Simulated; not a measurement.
# AlNi2, ωPBEh: a self-consistent calculation at fixed positions

Program: an electronic-structure code (development build), plane waves with its own PAW datasets. The cell is a crystal's, with a point defect. It was generated, and needn't be a real material.

## Input

Lengths are in Å, energies in eV and positions fractional. Keys for the starting density, mixing and convergence are left out.

```yaml
crystal:
  lattice:
    - [2.910028, 0.044588, -2.888103]
    - [0.036807, 2.8407, -0.007781]
    - [2.807361, 0.029025, 2.785436]
  atoms:
    - { symbol: Al, position: [0.51512, 0.914903, 0.42997] }
    - { symbol: Ni, position: [0.067669, 0.47878, 0.519847] }
    - { symbol: Ni, position: [0.493899, 0.524067, 0.986797] }
kpoints:
  mp_grid: { grid: [3, 5, 3], shift: [0, 0, 0] }
magnetization:
  spin_polarized: false
scf:
  occupations: { method: cold, width: 0.1787 }
hamiltonian:
  pseudopotentials: { kind: paw }
  xc: wpbeh
basis:
  ecutwfc: 420
```

## Result

The hybrid ran on the mesh above. Its free energy and density were then corrected to a 5×6×5 mesh, by adding the change that a PBE run showed between the two meshes.

- Free energy: -12214.0022 eV per cell, -4071.3341 eV per atom (its zero depends on the PAW datasets)
- Valence electrons: 39
- k-points at the start of the run: 23
- Spin: not polarised

Electrons near each atom are the smooth valence density's integral over a sphere (radii in Å: Al 1.40, Ni 1.38). The spheres may overlap, only waves up to 11 Å⁻¹ are summed, and the values aren't ionic charges.

| Atom | Electrons |
|---|---|
| Al 1 | 2.66 |
| Ni 2 | 17.55 |
| Ni 3 | 17.69 |

Long-wave Fourier components of the smooth valence density, as its integral over the cell times exp(-iG·r), in electrons:

| h k l | d, Å | Re | Im |
|---|---|---|---|
| 1 0 0 | 4.099 | -2.57 | -6.89 |
| 0 0 1 | 3.954 | -0.90 | 2.61 |
| 1 0 1 | 2.857 | -24.2 | 5.60 |
| 0 1 0 | 2.840 | -26.0 | 0.50 |
| 1 0 -1 | 2.835 | -25.6 | 4.38 |
| 1 1 0 | 2.359 | 0.48 | 2.04 |
| 0 1 1 | 2.323 | 0.13 | 0.92 |
| 1 -1 0 | 2.311 | 1.64 | 8.48 |
| 0 1 -1 | 2.291 | 0.01 | 5.63 |
| 2 0 0 | 2.050 | 17.7 | -7.24 |
| 1 1 1 | 2.040 | 20.4 | -4.76 |
| 1 1 -1 | 2.011 | 20.7 | -3.82 |
| 1 -1 -1 | 2.002 | 20.0 | -3.19 |
| 1 -1 1 | 1.989 | 18.1 | -3.77 |

This state isn't known to be the ground state.
